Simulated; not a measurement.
# Pt, PBE: a self-consistent calculation at fixed positions

Program: an electronic-structure code (development build), plane waves with its own PAW datasets. The system is an isolated atom, molecule or cluster in a periodic box.

## Input

Lengths are in Å, energies in eV and positions fractional. Keys for the starting density, mixing and convergence are left out.

```yaml
crystal:
  lattice:
    - [5.38199, 0.0, 0.0]
    - [0.0, 8.013504, 0.0]
    - [0.0, 0.0, 9.399501]
  atoms:
    - { symbol: Pt, position: [0.580138, 0.686014, 0.877255] }
kpoints:
  mp_grid: { grid: [1, 1, 1], shift: [0.0, 0.0, 0.0] }
magnetization:
  spin_polarized: false
scf:
  occupations: { method: fermi_dirac }
  lower_state_search: "off"
hamiltonian:
  pseudopotentials: { kind: paw }
  xc: pbe
basis:
  ecutwfc: 420
```

## Result

- Free energy: -12517.5693 eV per cell, -12517.5693 eV per atom (its zero depends on the PAW datasets)
- Energy extrapolated to zero smearing: -12517.3546 eV per cell
- Valence electrons: 18
- k-points at the start of the run: 1
- Spin: not polarised

Electrons near each atom are the smooth valence density's integral over a sphere (radii in Å: Pt 1.40). The spheres may overlap, only waves up to 11 Å⁻¹ are summed, and the values aren't ionic charges.

| Atom | Electrons |
|---|---|
| Pt 1 | 16.45 |

Long-wave Fourier components of the smooth valence density, as its integral over the cell times exp(-iG·r), in electrons:

| h k l | d, Å | Re | Im |
|---|---|---|---|
| 0 0 1 | 9.399 | 12.2 | 11.8 |
| 0 1 0 | 8.014 | -6.50 | 15.3 |
| 0 1 1 | 6.098 | -14.5 | 6.09 |
| 0 1 -1 | 6.098 | 5.68 | 14.7 |
| 1 0 0 | 5.382 | -13.2 | 7.28 |
| 0 0 2 | 4.700 | 0.41 | 14.4 |
| 1 0 1 | 4.671 | -13.8 | -3.79 |
| 1 0 -1 | 4.671 | -4.18 | 13.7 |
| 1 1 0 | 4.468 | -1.43 | -14.0 |
| 1 -1 0 | 4.468 | 11.1 | 8.69 |
| 0 1 2 | 4.054 | -12.6 | -4.92 |
| 0 1 -2 | 4.054 | 12.3 | 5.63 |
| 1 1 1 | 4.035 | 8.31 | -10.5 |
| 1 1 -1 | 4.035 | -10.3 | -8.61 |

This state isn't known to be the ground state.
